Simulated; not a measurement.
# Sb2, r2SCAN: a self-consistent calculation at fixed positions

Program: an electronic-structure code (development build), plane waves with its own PAW datasets. The cell is a known structure type with other elements put in, at an estimated volume. It was generated, and needn't be a real material.

## Input

Lengths are in Å, energies in eV and positions fractional. Keys for the starting density, mixing and convergence are left out.

```yaml
crystal:
  lattice:
    - [2.064517, 3.575842, 0.0]
    - [-2.064517, 3.575842, 0.0]
    - [0.0, -2.383894, 3.822296]
  atoms:
    - { symbol: Sb, position: [0.22764, 0.22764, 0.68292] }
    - { symbol: Sb, position: [0.77236, 0.77236, 0.31708] }
kpoints:
  mp_grid: { grid: [5, 5, 5], shift: [0.0, 0.0, 0.0] }
magnetization:
  spin_polarized: false
scf:
  occupations: { method: fermi_dirac }
  lower_state_search: "off"
hamiltonian:
  pseudopotentials: { kind: paw }
  xc: r2scan
basis:
  ecutwfc: 500
```

## Result

- Free energy: -12998.0406 eV per cell, -6499.0203 eV per atom (its zero depends on the PAW datasets)
- Energy extrapolated to zero smearing: -12998.0336 eV per cell
- Valence electrons: 30
- k-points at the start of the run: 19
- Spin: not polarised

Electrons near each atom are the smooth valence density's integral over a sphere (radii in Å: Sb 1.40). The spheres may overlap, only waves up to 11 Å⁻¹ are summed, and the values aren't ionic charges.

| Atom | Electrons |
|---|---|
| Sb 1 | 13.18 |
| Sb 2 | 13.18 |

Long-wave Fourier components of the smooth valence density, as its integral over the cell times exp(-iG·r), in electrons:

| h k l | d, Å | Re | Im |
|---|---|---|---|
| 0 0 1 | 3.822 | -8.57 | 0.00 |
| 1 0 0 | 3.414 | 2.74 | 0.00 |
| 0 1 0 | 3.414 | 2.74 | 0.00 |
| 1 1 -1 | 3.414 | 2.74 | 0.00 |
| 1 0 -1 | 3.034 | -17.2 | 0.00 |
| 0 1 -1 | 3.034 | -17.2 | 0.00 |
| 1 1 0 | 3.034 | -17.2 | 0.00 |
| 0 1 1 | 2.237 | 11.2 | 0.00 |
| 1 0 1 | 2.237 | 11.2 | 0.00 |
| 1 1 -2 | 2.237 | 11.2 | 0.00 |
| 1 -1 0 | 2.064 | 12.2 | 0.00 |
| 2 1 -1 | 2.064 | 12.2 | 0.00 |
| 1 2 -1 | 2.064 | 12.2 | 0.00 |
| 0 1 -2 | 1.931 | 7.21 | 0.00 |

This state isn't known to be the ground state.
